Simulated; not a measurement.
# S4Ge3, r2SCAN: a self-consistent calculation at fixed positions

Program: an electronic-structure code (development build), plane waves with its own PAW datasets. The cell is a crystal's, with a point defect. It was generated, and needn't be a real material.

## Input

Lengths are in Å, energies in eV and positions fractional. Keys for the starting density, mixing and convergence are left out.

```yaml
crystal:
  lattice:
    - [10.70764, 0.005255, 0.049051]
    - [0.001828, 3.647874, -0.028389]
    - [0.020119, -0.033474, 4.286328]
  atoms:
    - { symbol: S, position: [0.853844, 0.26266, 0.422478] }
    - { symbol: S, position: [0.642928, 0.8083, 0.983127] }
    - { symbol: S, position: [0.347692, 0.247431, 0.998741] }
    - { symbol: S, position: [0.145103, 0.729241, 0.531463] }
    - { symbol: Ge, position: [0.104015, 0.274244, 0.082283] }
    - { symbol: Ge, position: [0.399419, 0.756113, 0.695385] }
    - { symbol: Ge, position: [0.610805, 0.246109, 0.385502] }
kpoints:
  mp_grid: { grid: [2, 5, 4], shift: [0.5, 0.5, 0.5] }
magnetization:
  spin_polarized: false
scf:
  occupations: { method: fermi_dirac }
  lower_state_search: "off"
hamiltonian:
  pseudopotentials: { kind: paw }
  xc: r2scan
basis:
  ecutwfc: 500
```

## Result

- Free energy: -16530.4809 eV per cell, -2361.4973 eV per atom (its zero depends on the PAW datasets)
- Energy extrapolated to zero smearing: -16530.3978 eV per cell
- Valence electrons: 66
- k-points at the start of the run: 20
- Spin: not polarised

Electrons near each atom are the smooth valence density's integral over a sphere (radii in Å: S 1.32, Ge 1.40). The spheres may overlap, only waves up to 11 Å⁻¹ are summed, and the values aren't ionic charges.

| Atom | Electrons |
|---|---|
| S 1 | 4.90 |
| S 2 | 5.16 |
| S 3 | 5.38 |
| S 4 | 5.13 |
| Ge 5 | 12.39 |
| Ge 6 | 12.79 |
| Ge 7 | 12.60 |

Long-wave Fourier components of the smooth valence density, as its integral over the cell times exp(-iG·r), in electrons:

| h k l | d, Å | Re | Im |
|---|---|---|---|
| 1 0 0 | 10.707 | -10.3 | -7.60 |
| 2 0 0 | 5.354 | 3.97 | -12.1 |
| 0 0 1 | 4.286 | -2.04 | -2.94 |
| 1 0 1 | 3.992 | 17.2 | -16.5 |
| 1 0 -1 | 3.966 | -0.91 | -0.69 |
| 0 1 0 | 3.647 | -0.36 | -10.6 |
| 3 0 0 | 3.569 | 4.45 | -9.93 |
| 1 1 0 | 3.454 | 3.66 | -6.60 |
| 1 -1 0 | 3.451 | -9.39 | 10.3 |
| 2 0 1 | 3.361 | -18.7 | -3.42 |
| 2 0 -1 | 3.331 | 17.8 | -4.49 |
| 2 1 0 | 3.016 | -18.2 | -0.07 |
| 2 -1 0 | 3.013 | 17.6 | 1.63 |
| 0 1 -1 | 2.799 | 20.7 | -5.58 |

This state isn't known to be the ground state.
